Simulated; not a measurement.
# Na2S, r2SCAN: a self-consistent calculation at fixed positions

Program: an electronic-structure code (development build), plane waves with its own PAW datasets. The cell is strained, with displaced atoms. It was generated, and needn't be a real material.

## Input

Lengths are in Å, energies in eV and positions fractional. Keys for the starting density, mixing and convergence are left out.

```yaml
crystal:
  lattice:
    - [-0.002102, 3.310509, 3.312164]
    - [3.313432, -6.6e-05, 3.310128]
    - [3.317586, 3.312627, -0.00422]
  atoms:
    - { symbol: Na, position: [0.248492, 0.225176, 0.235979] }
    - { symbol: Na, position: [0.662966, 0.727045, 0.79338] }
    - { symbol: S, position: [0.942529, 0.041666, 0.974375] }
kpoints:
  mp_grid: { grid: [5, 5, 5], shift: [0.5, 0.0, 0.0] }
magnetization:
  spin_polarized: false
scf:
  occupations: { method: fermi_dirac }
  lower_state_search: "off"
hamiltonian:
  pseudopotentials: { kind: paw }
  xc: r2scan
basis:
  ecutwfc: 500
```

## Result

- Free energy: -3886.6779 eV per cell, -1295.5593 eV per atom (its zero depends on the PAW datasets)
- Energy extrapolated to zero smearing: -3886.6779 eV per cell
- Valence electrons: 24
- k-points at the start of the run: 63
- Spin: not polarised

Electrons near each atom are the smooth valence density's integral over a sphere (radii in Å: Na 1.40, S 1.32). The spheres may overlap, only waves up to 11 Å⁻¹ are summed, and the values aren't ionic charges.

| Atom | Electrons |
|---|---|
| Na 1 | 8.29 |
| Na 2 | 8.30 |
| S 3 | 5.32 |

Long-wave Fourier components of the smooth valence density, as its integral over the cell times exp(-iG·r), in electrons:

| h k l | d, Å | Re | Im |
|---|---|---|---|
| 0 0 1 | 3.830 | 6.40 | 0.39 |
| 1 0 0 | 3.827 | -0.07 | 0.32 |
| 0 1 0 | 3.824 | 3.82 | -1.01 |
| 1 1 1 | 3.824 | 4.86 | 1.38 |
| 0 1 1 | 3.317 | -10.4 | -1.11 |
| 1 1 0 | 3.313 | -9.00 | -5.23 |
| 1 0 1 | 3.312 | -10.8 | -0.96 |
| 1 0 -1 | 2.346 | 11.3 | 4.16 |
| 1 1 2 | 2.344 | 12.7 | 3.43 |
| 0 1 -1 | 2.343 | 12.6 | 2.23 |
| 1 -1 0 | 2.343 | 12.4 | 2.26 |
| 1 2 1 | 2.342 | 11.8 | 5.52 |
| 2 1 1 | 2.341 | 10.2 | 7.22 |
| 0 1 2 | 2.001 | -3.14 | 0.16 |

This state isn't known to be the ground state.
